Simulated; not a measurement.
# Hf2Zn3K, a composed functional: a self-consistent calculation at fixed positions

Program: an electronic-structure code (development build), plane waves with its own PAW datasets. The cell is a crystal's, with a point defect. It was generated, and needn't be a real material.

## Input

Lengths are in Å, energies in eV and positions fractional. Keys for the starting density, mixing and convergence are left out.

```yaml
crystal:
  lattice:
    - [0.011931, 4.015361, 3.931531]
    - [3.816612, -0.066274, 4.009736]
    - [3.831478, 4.108432, -0.08114]
  atoms:
    - { symbol: Hf, position: [0.030048, 0.987177, 0.976165] }
    - { symbol: Hf, position: [0.268218, 0.264087, 0.271349] }
    - { symbol: Zn, position: [0.580743, 0.654087, 0.665347] }
    - { symbol: Zn, position: [0.154264, 0.583308, 0.652604] }
    - { symbol: Zn, position: [0.607951, 0.618615, 0.10852] }
    - { symbol: K, position: [0.666821, 0.092851, 0.611383] }
kpoints:
  mp_grid: { grid: [4, 4, 4], shift: [0.0, 0.0, 0.0] }
magnetization:
  spin_polarized: false
scf:
  occupations: { method: fermi_dirac }
  lower_state_search: "off"
hamiltonian:
  pseudopotentials: { kind: paw }
  xc:
    exchange: { pbe: { weight: 1.0, kappa: 0.832, mu: 0.1681 } }
    correlation: { pbe: { weight: 1.0, beta: 0.0614 } }
basis:
  ecutwfc: 420
```

## Result

- Free energy: -42719.8326 eV per cell, -7119.9721 eV per atom (its zero depends on the PAW datasets)
- Energy extrapolated to zero smearing: -42719.7403 eV per cell
- Valence electrons: 97
- k-points at the start of the run: 36
- Spin: not polarised

Electrons near each atom are the smooth valence density's integral over a sphere (radii in Å: Hf 1.40, Zn 1.40, K 1.40). The spheres may overlap, only waves up to 11 Å⁻¹ are summed, and the values aren't ionic charges.

| Atom | Electrons |
|---|---|
| Hf 1 | 23.76 |
| Hf 2 | 23.72 |
| Zn 3 | 11.32 |
| Zn 4 | 11.22 |
| Zn 5 | 11.24 |
| K 6 | 8.16 |

Long-wave Fourier components of the smooth valence density, as its integral over the cell times exp(-iG·r), in electrons:

| h k l | d, Å | Re | Im |
|---|---|---|---|
| 0 0 1 | 4.652 | 10.1 | -3.03 |
| 0 1 0 | 4.629 | 3.13 | -3.03 |
| 1 1 1 | 4.535 | 19.0 | 6.94 |
| 1 0 0 | 4.516 | 4.14 | -16.5 |
| 1 0 1 | 4.093 | 1.16 | 7.00 |
| 1 1 0 | 4.009 | 2.24 | -1.45 |
| 0 1 1 | 3.818 | -6.27 | 6.11 |
| 0 1 -1 | 2.922 | 36.6 | 3.63 |
| 2 1 1 | 2.809 | 27.4 | -6.66 |
| 1 1 2 | 2.801 | 28.3 | -5.53 |
| 1 -1 0 | 2.782 | 35.9 | 4.90 |
| 1 0 -1 | 2.765 | 26.8 | -2.57 |
| 1 2 1 | 2.764 | 34.5 | 0.55 |
| 1 0 2 | 2.479 | 26.2 | 26.9 |

This state isn't known to be the ground state.
